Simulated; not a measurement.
# Pr3OsH, ωPBEh: a self-consistent calculation at fixed positions

Program: an electronic-structure code (development build), plane waves with its own PAW datasets. The cell is a known structure type with other elements put in, at an estimated volume. It was generated, and needn't be a real material.

## Input

Lengths are in Å, energies in eV and positions fractional. Keys for the starting density, mixing and convergence are left out.

```yaml
crystal:
  lattice:
    - [4.810166, 0.0, 0.0]
    - [0.0, 4.810166, 0.0]
    - [0.0, 0.0, 4.810166]
  atoms:
    - { symbol: Pr, position: [0.5, 0.5, 0.0] }
    - { symbol: Pr, position: [0.0, 0.5, 0.5] }
    - { symbol: Pr, position: [0.5, 0.0, 0.5] }
    - { symbol: Os, position: [0.0, 0.0, 0.0] }
    - { symbol: H, position: [0.5, 0.5, 0.5] }
kpoints:
  mp_grid: { grid: [2, 2, 2], shift: [0, 0, 0] }
magnetization:
  spin_polarized: false
scf:
  occupations: { method: fermi_dirac }
hamiltonian:
  pseudopotentials: { kind: paw }
  xc: wpbeh
basis:
  ecutwfc: 420
```

## Result

The hybrid ran on the mesh above. Its free energy and density were then corrected to a 4×4×4 mesh, by adding the change that a PBE run showed between the two meshes.

- Free energy: -32183.1235 eV per cell, -6436.6247 eV per atom (its zero depends on the PAW datasets)
- Valence electrons: 56
- Spin: not polarised

Electrons near each atom are the smooth valence density's integral over a sphere (radii in Å: Pr 1.40, Os 1.40, H 0.66). The spheres may overlap, only waves up to 11 Å⁻¹ are summed, and the values aren't ionic charges.

| Atom | Electrons |
|---|---|
| Pr 1 | 10.48 |
| Pr 2 | 10.48 |
| Pr 3 | 10.48 |
| Os 4 | 14.56 |
| H 5 | 0.71 |

Long-wave Fourier components of the smooth valence density, as its integral over the cell times exp(-iG·r), in electrons:

| h k l | d, Å | Re | Im |
|---|---|---|---|
| 0 0 1 | 4.810 | 3.01 | 0.00 |
| 0 1 0 | 4.810 | 3.02 | 0.00 |
| 1 0 0 | 4.810 | 3.02 | 0.00 |
| 0 1 1 | 3.401 | 4.46 | 0.00 |
| 0 1 -1 | 3.401 | 4.45 | 0.00 |
| 1 0 1 | 3.401 | 4.45 | 0.00 |
| 1 0 -1 | 3.401 | 4.46 | 0.00 |
| 1 1 0 | 3.401 | 4.46 | 0.00 |
| 1 -1 0 | 3.401 | 4.47 | 0.00 |
| 1 1 1 | 2.777 | 22.5 | 0.00 |
| 1 1 -1 | 2.777 | 22.5 | 0.00 |
| 1 -1 1 | 2.777 | 22.5 | 0.00 |
| 1 -1 -1 | 2.777 | 22.5 | 0.00 |
| 0 0 2 | 2.405 | 18.7 | 0.00 |

A later search on this cell and these settings reached a state 189 meV per atom lower, so the state above isn't the ground state.
